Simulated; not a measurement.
# N4Ce2Sr2, a composed functional: a self-consistent calculation at fixed positions

Program: an electronic-structure code (development build), plane waves with its own PAW datasets. The cell is strained, with displaced atoms. It was generated, and needn't be a real material.

## Input

Lengths are in Å, energies in eV and positions fractional. Keys for the starting density, mixing and convergence are left out.

```yaml
crystal:
  lattice:
    - [5.589962, 3.261452, -0.083262]
    - [-1.788771, 3.132328, 0.083023]
    - [-1.963461, 1.101694, 6.059749]
  atoms:
    - { symbol: "N", position: [0.107285, 0.643921, 0.709134] }
    - { symbol: "N", position: [0.618148, 0.137458, 0.718017] }
    - { symbol: "N", position: [0.380694, 0.841575, 0.293573] }
    - { symbol: "N", position: [0.893959, 0.353676, 0.297669] }
    - { symbol: Ce, position: [0.252287, 0.228704, 0.517965] }
    - { symbol: Ce, position: [0.751827, 0.739161, 0.505032] }
    - { symbol: Sr, position: [0.009385, 0.986324, 0.006885] }
    - { symbol: Sr, position: [0.501528, 0.528556, 0.985248] }
kpoints:
  mp_grid: { grid: [3, 5, 3], shift: [0.0, 0.0, 0.5] }
magnetization:
  spin_polarized: false
scf:
  occupations: { method: fermi_dirac }
  lower_state_search: "off"
hamiltonian:
  pseudopotentials: { kind: paw }
  xc: { exchange: pbe, correlation: pbe }
basis:
  ecutwfc: 420
```

## Result

- Free energy: -21784.6920 eV per cell, -2723.0865 eV per atom (its zero depends on the PAW datasets)
- Energy extrapolated to zero smearing: -21784.6896 eV per cell
- Valence electrons: 64
- k-points at the start of the run: 23
- Spin: not polarised

Electrons near each atom are the smooth valence density's integral over a sphere (radii in Å: N 1.02, Ce 1.40, Sr 1.40). The spheres may overlap, only waves up to 11 Å⁻¹ are summed, and the values aren't ionic charges.

| Atom | Electrons |
|---|---|
| N 1 | 4.77 |
| N 2 | 4.76 |
| N 3 | 4.70 |
| N 4 | 4.72 |
| Ce 5 | 9.44 |
| Ce 6 | 9.42 |
| Sr 7 | 8.13 |
| Sr 8 | 8.14 |

Long-wave Fourier components of the smooth valence density, as its integral over the cell times exp(-iG·r), in electrons:

| h k l | d, Å | Re | Im |
|---|---|---|---|
| 1 0 0 | 6.339 | 0.44 | -0.45 |
| 0 0 1 | 5.998 | -7.39 | 1.81 |
| 1 0 -1 | 4.876 | -0.39 | 0.76 |
| 1 0 1 | 3.974 | -0.36 | -1.12 |
| 0 1 1 | 3.496 | 0.49 | 0.94 |
| 0 1 0 | 3.409 | 0.32 | 1.72 |
| 2 0 0 | 3.169 | 2.29 | -0.45 |
| 1 -1 -1 | 3.116 | 0.74 | 0.32 |
| 1 1 0 | 3.100 | 0.92 | -1.54 |
| 2 0 -1 | 3.070 | 4.74 | -0.87 |
| 1 1 1 | 3.009 | 4.74 | -0.49 |
| 0 0 2 | 2.999 | 5.95 | -0.17 |
| 1 0 -2 | 2.951 | 0.84 | 1.19 |
| 1 -1 0 | 2.913 | 4.19 | -0.39 |

This state isn't known to be the ground state.
